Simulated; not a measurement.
# Sn4CaBaO8, r2SCAN: a self-consistent calculation at fixed positions

Program: an electronic-structure code (development build), plane waves with its own PAW datasets. The cell is a known structure type with other elements put in, at an estimated volume. It was generated, and needn't be a real material.

## Input

Lengths are in Å, energies in eV and positions fractional. Keys for the starting density, mixing and convergence are left out.

```yaml
crystal:
  lattice:
    - [0.0, 0.0, 5.463703]
    - [4.368792, -4.874245, 2.731851]
    - [4.368792, 4.874245, -2.731851]
  atoms:
    - { symbol: Sn, position: [0.6284, 0.1244, 0.4588] }
    - { symbol: Sn, position: [0.294, 0.8756, 0.5412] }
    - { symbol: Sn, position: [0.6284, 0.5412, 0.8756] }
    - { symbol: Sn, position: [0.294, 0.4588, 0.1244] }
    - { symbol: Ca, position: [0.9339, 0.5, 0.5] }
    - { symbol: Ba, position: [0.0, 0.0, 0.0] }
    - { symbol: O, position: [0.2746, 0.1245, 0.4633] }
    - { symbol: O, position: [0.9358, 0.8755, 0.5367] }
    - { symbol: O, position: [0.2746, 0.5367, 0.8755] }
    - { symbol: O, position: [0.9358, 0.4633, 0.1245] }
    - { symbol: O, position: [0.4086, 0.6704, 0.3296] }
    - { symbol: O, position: [0.7494, 0.3296, 0.6704] }
    - { symbol: O, position: [0.581, 0.1872, 0.1872] }
    - { symbol: O, position: [0.581, 0.8128, 0.8128] }
kpoints:
  mp_grid: { grid: [4, 3, 3], shift: [0.5, 0.0, 0.0] }
magnetization:
  spin_polarized: false
scf:
  occupations: { method: fermi_dirac }
  lower_state_search: "off"
hamiltonian:
  pseudopotentials: { kind: paw }
  xc: r2scan
basis:
  ecutwfc: 500
```

## Result

- Free energy: -36490.2034 eV per cell, -2606.4431 eV per atom (its zero depends on the PAW datasets)
- Energy extrapolated to zero smearing: -36490.1508 eV per cell
- Valence electrons: 124
- k-points at the start of the run: 12
- Spin: not polarised

Electrons near each atom are the smooth valence density's integral over a sphere (radii in Å: Sn 1.40, Ca 1.40, Ba 1.40, O 0.95). The spheres may overlap, only waves up to 11 Å⁻¹ are summed, and the values aren't ionic charges.

| Atom | Electrons |
|---|---|
| Sn 1 | 13.06 |
| Sn 2 | 13.06 |
| Sn 3 | 13.06 |
| Sn 4 | 13.06 |
| Ca 5 | 8.30 |
| Ba 6 | 7.30 |
| O 7 | 5.81 |
| O 8 | 5.81 |
| O 9 | 5.81 |
| O 10 | 5.81 |
| O 11 | 5.83 |
| O 12 | 5.83 |
| O 13 | 5.76 |
| O 14 | 5.76 |

Long-wave Fourier components of the smooth valence density, as its integral over the cell times exp(-iG·r), in electrons:

| h k l | d, Å | Re | Im |
|---|---|---|---|
| 0 0 1 | 6.506 | -11.2 | 0.00 |
| 0 1 0 | 6.506 | -11.2 | 0.00 |
| 0 1 -1 | 4.874 | -14.8 | 0.00 |
| 1 0 0 | 4.766 | -13.7 | -0.83 |
| 1 1 -1 | 4.766 | -13.7 | -0.83 |
| 1 0 -1 | 4.633 | 11.0 | 0.17 |
| 1 1 0 | 4.633 | 11.0 | 0.17 |
| 0 1 1 | 4.369 | -38.1 | 0.00 |
| 1 -1 0 | 3.358 | -11.5 | -0.93 |
| 1 0 1 | 3.358 | -11.5 | -0.93 |
| 1 1 -2 | 3.358 | -11.5 | -0.93 |
| 1 2 -1 | 3.358 | -11.5 | -0.93 |
| 0 0 2 | 3.253 | 21.6 | 0.00 |
| 0 2 0 | 3.253 | 21.6 | 0.00 |

This state isn't known to be the ground state.
